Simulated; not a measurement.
# GaGd, PBE: a self-consistent calculation at fixed positions

Program: an electronic-structure code (development build), plane waves with its own PAW datasets. The cell is a known structure type with other elements put in, at an estimated volume. It was generated, and needn't be a real material.

## Input

Lengths are in Å, energies in eV and positions fractional. Keys for the starting density, mixing and convergence are left out.

```yaml
crystal:
  lattice:
    - [3.549855, 0.0, 0.0]
    - [0.0, 3.549855, 0.0]
    - [0.0, 0.0, 4.095587]
  atoms:
    - { symbol: Ga, position: [0.0, 0.0, 0.0] }
    - { symbol: Gd, position: [0.5, 0.5, 0.5] }
kpoints:
  mp_grid: { grid: [5, 5, 5], shift: [0.0, 0.0, 0.0] }
magnetization:
  spin_polarized: false
scf:
  occupations: { method: fermi_dirac, width: 0.0535 }
  lower_state_search: "off"
hamiltonian:
  pseudopotentials: { kind: paw }
  xc: pbe
basis:
  ecutwfc: 420
```

## Result

- Free energy: -13109.0826 eV per cell, -6554.5413 eV per atom (its zero depends on the PAW datasets)
- Energy extrapolated to zero smearing: -13108.9539 eV per cell
- Valence electrons: 31
- k-points at the start of the run: 18
- Spin: not polarised

Electrons near each atom are the smooth valence density's integral over a sphere (radii in Å: Ga 1.40, Gd 1.40). The spheres may overlap, only waves up to 11 Å⁻¹ are summed, and the values aren't ionic charges.

| Atom | Electrons |
|---|---|
| Ga 1 | 11.87 |
| Gd 2 | 15.91 |

Long-wave Fourier components of the smooth valence density, as the integral over the cell of the density times exp(-iG·r), in electrons:

| h k l | d, Å | Re | Im |
|---|---|---|---|
| 0 0 1 | 4.096 | -2.54 | 0.00 |
| 0 1 0 | 3.550 | -2.01 | 0.00 |
| 1 0 0 | 3.550 | -2.01 | 0.00 |
| 0 1 1 | 2.683 | 18.0 | 0.00 |
| 0 1 -1 | 2.683 | 18.0 | 0.00 |
| 1 0 1 | 2.683 | 18.0 | 0.00 |
| 1 0 -1 | 2.683 | 18.0 | 0.00 |
| 1 1 0 | 2.510 | 17.1 | 0.00 |
| 1 -1 0 | 2.510 | 17.1 | 0.00 |
| 1 1 1 | 2.140 | -0.18 | 0.00 |
| 1 1 -1 | 2.140 | -0.18 | 0.00 |
| 1 -1 1 | 2.140 | -0.18 | 0.00 |
| 1 -1 -1 | 2.140 | -0.18 | 0.00 |
| 0 0 2 | 2.048 | 13.9 | 0.00 |

This state isn't known to be the ground state. Spin polarisation was switched off, and a magnetic state may lie much lower.
